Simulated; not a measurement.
# KAs4O6Br, PBE: a self-consistent calculation at fixed positions

Program: an electronic-structure code (development build), plane waves with its own PAW datasets. The cell is strained, with displaced atoms. It was generated, and needn't be a real material.

## Input

Lengths are in Å, energies in eV and positions fractional. Keys for the starting density, mixing and convergence are left out.

```yaml
crystal:
  lattice:
    - [5.239208, -0.041518, -0.023262]
    - [-2.655559, 4.513679, -0.013429]
    - [-0.039625, -0.049293, 9.006259]
  atoms:
    - { symbol: K, position: [0.99482, 0.008887, 0.503818] }
    - { symbol: As, position: [0.379212, 0.691477, 0.219615] }
    - { symbol: As, position: [0.67428, 0.317677, 0.20465] }
    - { symbol: As, position: [0.327902, 0.649979, 0.785098] }
    - { symbol: As, position: [0.650505, 0.328461, 0.783757] }
    - { symbol: O, position: [0.50071, 0.002644, 0.319991] }
    - { symbol: O, position: [0.497388, 0.486864, 0.319535] }
    - { symbol: O, position: [0.988009, 0.472194, 0.321844] }
    - { symbol: O, position: [0.987938, 0.495013, 0.676205] }
    - { symbol: O, position: [0.496013, 0.506434, 0.687384] }
    - { symbol: O, position: [0.507432, 0.001461, 0.680362] }
    - { symbol: Br, position: [0.986221, 0.979043, 0.999735] }
kpoints:
  mp_grid: { grid: [4, 4, 2], shift: [0.0, 0.5, 0.5] }
magnetization:
  spin_polarized: false
scf:
  occupations: { method: fermi_dirac }
  lower_state_search: "off"
hamiltonian:
  pseudopotentials: { kind: paw }
  xc: pbe
basis:
  ecutwfc: 420
```

## Result

- Free energy: -27149.6758 eV per cell, -2262.4730 eV per atom (its zero depends on the PAW datasets)
- Energy extrapolated to zero smearing: -27149.6758 eV per cell
- Valence electrons: 112
- k-points at the start of the run: 16
- Spin: not polarised

Electrons near each atom are the smooth valence density's integral over a sphere (radii in Å: K 1.40, As 1.40, O 0.95, Br 1.40). The spheres may overlap, only waves up to 11 Å⁻¹ are summed, and the values aren't ionic charges.

| Atom | Electrons |
|---|---|
| K 1 | 7.80 |
| As 2 | 15.36 |
| As 3 | 15.12 |
| As 4 | 15.35 |
| As 5 | 15.40 |
| O 6 | 5.92 |
| O 7 | 5.79 |
| O 8 | 5.74 |
| O 9 | 5.79 |
| O 10 | 5.94 |
| O 11 | 5.82 |
| Br 12 | 6.04 |

Long-wave Fourier components of the smooth valence density, as its integral over the cell times exp(-iG·r), in electrons:

| h k l | d, Å | Re | Im |
|---|---|---|---|
| 0 0 1 | 9.006 | -3.88 | 0.42 |
| 1 -1 0 | 4.557 | -22.0 | 2.49 |
| 0 0 2 | 4.503 | -51.6 | -0.90 |
| 1 0 0 | 4.494 | -26.1 | 3.03 |
| 0 1 0 | 4.492 | -21.3 | -1.79 |
| 1 -1 -1 | 4.070 | -3.87 | -2.87 |
| 1 -1 1 | 4.063 | -0.61 | 0.23 |
| 1 0 -1 | 4.043 | -6.43 | -0.54 |
| 0 1 -1 | 4.038 | -2.54 | 3.79 |
| 0 1 1 | 4.002 | -2.48 | -2.66 |
| 1 0 1 | 4.000 | -1.20 | 2.30 |
| 1 -1 -2 | 3.207 | 31.7 | -3.16 |
| 1 0 -2 | 3.202 | 32.8 | -0.67 |
| 1 -1 2 | 3.200 | 30.1 | -0.67 |

This state isn't known to be the ground state.
